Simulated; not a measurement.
# Cl2Gd2C, a composed functional: a self-consistent calculation at fixed positions

Program: an electronic-structure code (development build), plane waves with its own PAW datasets. The cell matches entry 8103850 of the Crystallography Open Database, at 0.989 times its volume per atom.

## Input

Lengths are in Å, energies in eV and positions fractional. Keys for the starting density, mixing and convergence are left out.

```yaml
crystal:
  lattice:
    - [1.874672, 3.247024, 0.0]
    - [-1.874672, 3.247024, 0.0]
    - [0.0, 0.0, 9.424222]
  atoms:
    - { symbol: Cl, position: [0.3333, 0.3334, 0.8343] }
    - { symbol: Cl, position: [0.6667, 0.6666, 0.1657] }
    - { symbol: Gd, position: [0.3333, 0.3334, 0.35475], spin: 7.0 }
    - { symbol: Gd, position: [0.6667, 0.6666, 0.64525], spin: 7.0 }
    - { symbol: C, position: [0.0, 0.0, 0.5] }
kpoints:
  mp_grid: { grid: [3, 3, 1], shift: [0, 0, 0] }
magnetization:
  spin_polarized: true
scf:
  occupations: { method: cold, width: 0.2943 }
hamiltonian:
  pseudopotentials: { kind: paw }
  xc: { exchange: pbesol, correlation: pbesol, exx: { coeff: 0.276 } }
basis:
  ecutwfc: 420
```

## Result

The hybrid ran on the mesh above. Its free energy and density were then corrected to a 6×6×2 mesh, by adding the change that a PBEsol run showed between the two meshes.

- Free energy: -20914.1582 eV per cell, -4182.8316 eV per atom (its zero depends on the PAW datasets)
- Valence electrons: 54
- k-points at the start of the run: 4
- Spin: collinear
- Total spin moment of the cell: about 14.0 μB

Electrons near each atom are the smooth valence density's integral over a sphere (radii in Å: Cl 1.28, Gd 1.40, C 1.06). The spheres may overlap, only waves up to 11 Å⁻¹ are summed, and the values aren't ionic charges. The spin moments are the program's own, from other spheres that don't overlap.

| Atom | Electrons | Spin moment, μB |
|---|---|---|
| Cl 1 | 6.26 | -0.01 |
| Cl 2 | 6.26 | -0.01 |
| Gd 3 | 15.69 | 6.96 |
| Gd 4 | 15.69 | 6.96 |
| C 5 | 3.66 | -0.15 |

Long-wave Fourier components of the smooth valence density, as its integral over the cell times exp(-iG·r), in electrons:

| h k l | d, Å | Re | Im |
|---|---|---|---|
| 0 0 1 | 9.424 | -17.7 | 0.00 |
| 0 0 2 | 4.712 | -8.55 | 0.00 |
| 0 1 0 | 3.247 | -12.2 | 0.00 |
| 1 1 0 | 3.247 | -12.2 | 0.00 |
| 1 0 0 | 3.247 | -12.2 | 0.00 |
| 0 0 3 | 3.141 | 9.73 | 0.00 |
| 0 1 1 | 3.070 | -6.93 | 0.00 |
| 0 1 -1 | 3.070 | 11.1 | 0.00 |
| 1 1 1 | 3.070 | 11.1 | 0.00 |
| 1 1 -1 | 3.070 | -6.94 | 0.00 |
| 1 0 1 | 3.070 | -6.94 | 0.00 |
| 1 0 -1 | 3.070 | 11.1 | 0.00 |
| 0 1 2 | 2.674 | 26.0 | 0.00 |
| 0 1 -2 | 2.674 | -14.1 | 0.00 |

This state isn't known to be the ground state.
